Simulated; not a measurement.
# CaO3Si, a composed functional: a self-consistent calculation at fixed positions

Program: an electronic-structure code (development build), plane waves with its own PAW datasets. The cell is strained, with displaced atoms. It was generated, and needn't be a real material.

## Input

Lengths are in Å, energies in eV and positions fractional. Keys for the starting density, mixing and convergence are left out.

```yaml
crystal:
  lattice:
    - [3.506912, 0.013832, 0.021167]
    - [0.013832, 3.439506, 0.002799]
    - [0.021167, 0.002799, 3.469573]
  atoms:
    - { symbol: Ca, position: [0.510351, 0.498712, 0.490918] }
    - { symbol: O, position: [0.497323, 0.996562, 0.008124] }
    - { symbol: O, position: [0.007054, 0.513952, 0.009422] }
    - { symbol: O, position: [0.003361, 0.003552, 0.504112] }
    - { symbol: Si, position: [0.999893, 0.005403, 0.984557] }
kpoints:
  mp_grid: { grid: [5, 5, 5], shift: [0.5, 0.5, 0.5] }
magnetization:
  spin_polarized: false
scf:
  occupations: { method: fermi_dirac }
  lower_state_search: "off"
hamiltonian:
  pseudopotentials: { kind: paw }
  xc: { exchange: r2scan, correlation: pbe }
basis:
  ecutwfc: 500
```

## Result

- Free energy: -4174.2805 eV per cell, -834.8561 eV per atom (its zero depends on the PAW datasets)
- Energy extrapolated to zero smearing: -4174.2805 eV per cell
- Valence electrons: 32
- k-points at the start of the run: 63
- Spin: not polarised

Electrons near each atom are the smooth valence density's integral over a sphere (radii in Å: Ca 1.40, O 0.95, Si 1.40). The spheres may overlap, only waves up to 11 Å⁻¹ are summed, and the values aren't ionic charges.

| Atom | Electrons |
|---|---|
| Ca 1 | 8.73 |
| O 2 | 6.04 |
| O 3 | 6.07 |
| O 4 | 6.06 |
| Si 5 | 7.32 |

Long-wave Fourier components of the smooth valence density, as the integral over the cell of the density times exp(-iG·r), in electrons:

| h k l | d, Å | Re | Im |
|---|---|---|---|
| 1 0 0 | 3.507 | -0.08 | 0.01 |
| 0 0 1 | 3.469 | -0.10 | -0.64 |
| 0 1 0 | 3.439 | -0.09 | 0.34 |
| 1 0 1 | 2.481 | 1.12 | -0.05 |
| 1 1 0 | 2.465 | 1.14 | -0.08 |
| 1 0 -1 | 2.451 | 1.07 | -0.86 |
| 1 -1 0 | 2.446 | 1.08 | -0.48 |
| 0 1 1 | 2.445 | 1.11 | 1.02 |
| 0 1 -1 | 2.441 | 1.05 | 0.08 |
| 1 1 1 | 2.019 | -13.0 | 0.90 |
| 1 -1 1 | 2.006 | -13.0 | 0.38 |
| 1 1 -1 | 2.001 | -12.9 | 0.38 |
| 1 -1 -1 | 1.992 | -12.8 | -0.13 |
| 2 0 0 | 1.753 | 10.3 | -0.61 |

This state isn't known to be the ground state.
